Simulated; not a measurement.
# SrPt3Al2, RPBE: a self-consistent calculation at fixed positions

Program: an electronic-structure code (development build), plane waves with its own PAW datasets. The cell is strained, with displaced atoms. It was generated, and needn't be a real material.

## Input

Lengths are in Å, energies in eV and positions fractional. Keys for the starting density, mixing and convergence are left out.

```yaml
crystal:
  lattice:
    - [5.811148, 0.005684, 0.038995]
    - [-2.900651, 4.929673, -0.064336]
    - [0.026813, -0.035601, 3.936243]
  atoms:
    - { symbol: Sr, position: [0.020403, 0.968205, 0.05455] }
    - { symbol: Pt, position: [0.489876, 0.019462, 0.468264] }
    - { symbol: Pt, position: [0.537765, 0.522158, 0.517759] }
    - { symbol: Pt, position: [0.005227, 0.449774, 0.567258] }
    - { symbol: Al, position: [0.709497, 0.384377, 0.062781] }
    - { symbol: Al, position: [0.280785, 0.655919, 0.025206] }
kpoints:
  mp_grid: { grid: [4, 4, 5], shift: [0.5, 0.0, 0.5] }
magnetization:
  spin_polarized: false
scf:
  occupations: { method: fermi_dirac }
  lower_state_search: "off"
hamiltonian:
  pseudopotentials: { kind: paw }
  xc: rpbe
basis:
  ecutwfc: 420
```

## Result

- Free energy: -42246.6895 eV per cell, -7041.1149 eV per atom (its zero depends on the PAW datasets)
- Energy extrapolated to zero smearing: -42246.6537 eV per cell
- Valence electrons: 70
- k-points at the start of the run: 40
- Spin: not polarised

Electrons near each atom are the smooth valence density's integral over a sphere (radii in Å: Sr 1.40, Pt 1.40, Al 1.40). The spheres may overlap, only waves up to 11 Å⁻¹ are summed, and the values aren't ionic charges.

| Atom | Electrons |
|---|---|
| Sr 1 | 8.12 |
| Pt 2 | 17.06 |
| Pt 3 | 17.04 |
| Pt 4 | 17.21 |
| Al 5 | 2.68 |
| Al 6 | 2.54 |

Long-wave Fourier components of the smooth valence density, as its integral over the cell times exp(-iG·r), in electrons:

| h k l | d, Å | Re | Im |
|---|---|---|---|
| 1 0 0 | 5.011 | -8.06 | 1.12 |
| 1 -1 0 | 5.002 | -8.95 | -1.77 |
| 0 1 0 | 4.932 | -9.19 | -2.65 |
| 0 0 1 | 3.936 | -30.5 | 1.57 |
| 1 -1 1 | 3.125 | 10.4 | -4.14 |
| 0 1 -1 | 3.104 | 12.3 | 13.2 |
| 1 0 1 | 3.099 | 15.4 | 2.00 |
| 1 0 -1 | 3.091 | 16.1 | -6.37 |
| 1 -1 -1 | 3.062 | 15.3 | 0.39 |
| 0 1 1 | 3.049 | 14.6 | -5.21 |
| 2 -1 0 | 2.905 | -4.89 | 8.32 |
| 1 1 0 | 2.864 | -5.81 | -5.87 |
| 1 -2 0 | 2.859 | -7.67 | -11.8 |
| 2 0 0 | 2.506 | 28.8 | -4.53 |

This state isn't known to be the ground state.
